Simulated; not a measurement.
# InSmAg2, a composed functional +U: a self-consistent calculation at fixed positions

Program: an electronic-structure code (development build), plane waves with its own PAW datasets. The cell is a slab in vacuum. It was generated, and needn't be a real material.

## Input

Lengths are in Å, energies in eV and positions fractional. Keys for the starting density, mixing and convergence are left out.

```yaml
crystal:
  lattice:
    - [4.851304, 0.0, 0.0]
    - [-2.321593, -4.23643, 0.0]
    - [0.0, 0.0, 19.89236624]
  atoms:
    - { symbol: In, position: [0.986038, 0.964063, 0.42729959] }
    - { symbol: Sm, position: [0.666976, 0.258651, 0.53577095] }
    - { symbol: Ag, position: [0.316866, 0.605148, 0.48097028] }
    - { symbol: Ag, position: [0.036392, 0.937229, 0.57270041] }
kpoints:
  mp_grid: { grid: [4, 4, 1], shift: [0.5, 0.5, 0.0] }
magnetization:
  spin_polarized: true
scf:
  occupations: { method: fermi_dirac }
hamiltonian:
  pseudopotentials: { kind: paw }
  xc: { exchange: r2scan, correlation: pbesol }
  hubbard: { projectors: atomic, sites: [{ species: Sm, l: f, u_eff: 5.27 }] }
efield:
  axis: 3
  dipole_correction: true
  amplitude: -0.109
basis:
  ecutwfc: 500
```

## Result

- Free energy: -29112.0688 eV per cell, -7278.0172 eV per atom (its zero depends on the PAW datasets)
- Energy extrapolated to zero smearing: -29112.0240 eV per cell
- Valence electrons: 67
- k-points at the start of the run: 8
- Spin: collinear
- Total spin moment of the cell: about 6.9 μB

Electrons near each atom are the smooth valence density's integral over a sphere (radii in Å: In 1.40, Sm 1.40, Ag 1.40). The spheres may overlap, only waves up to 11 Å⁻¹ are summed, and the values aren't ionic charges. The spin moments are the program's own, from other spheres that don't overlap.

| Atom | Electrons | Spin moment, μB |
|---|---|---|
| In 1 | 11.35 | 0.07 |
| Sm 2 | 13.92 | 5.92 |
| Ag 3 | 18.11 | 0.05 |
| Ag 4 | 18.14 | 0.03 |

Eigenvalues of the Hubbard occupation matrices (spin up; spin down):

- Sm 2 4f: 0.00 0.98 0.99 0.99 0.99 0.99 0.99; 0.00 0.00 0.00 0.00 0.00 0.00 0.00

Long-wave Fourier components of the smooth valence density, as its integral over the cell times exp(-iG·r), in electrons:

| h k l | d, Å | Re | Im |
|---|---|---|---|
| 0 0 1 | 19.892 | -62.3 | 3.91 |
| 0 0 2 | 9.946 | 49.8 | -6.90 |
| 0 0 3 | 6.631 | -32.8 | 8.30 |
| 0 0 4 | 4.973 | 15.5 | -7.91 |
| 1 0 0 | 4.254 | 12.6 | -6.83 |
| 0 1 0 | 4.236 | 10.7 | 6.13 |
| 1 -1 0 | 4.165 | 8.70 | -1.46 |
| 1 0 1 | 4.160 | -12.1 | 8.58 |
| 1 0 -1 | 4.160 | -8.25 | 4.76 |
| 0 1 1 | 4.144 | -6.43 | -2.06 |
| 0 1 -1 | 4.144 | -10.3 | -8.92 |
| 1 -1 1 | 4.077 | -0.30 | 0.09 |
| 1 -1 -1 | 4.077 | -13.1 | 0.62 |
| 0 0 5 | 3.978 | -1.35 | 5.90 |

This state isn't known to be the ground state. An open f shell has many self-consistent states, and a run often ends in a higher one.
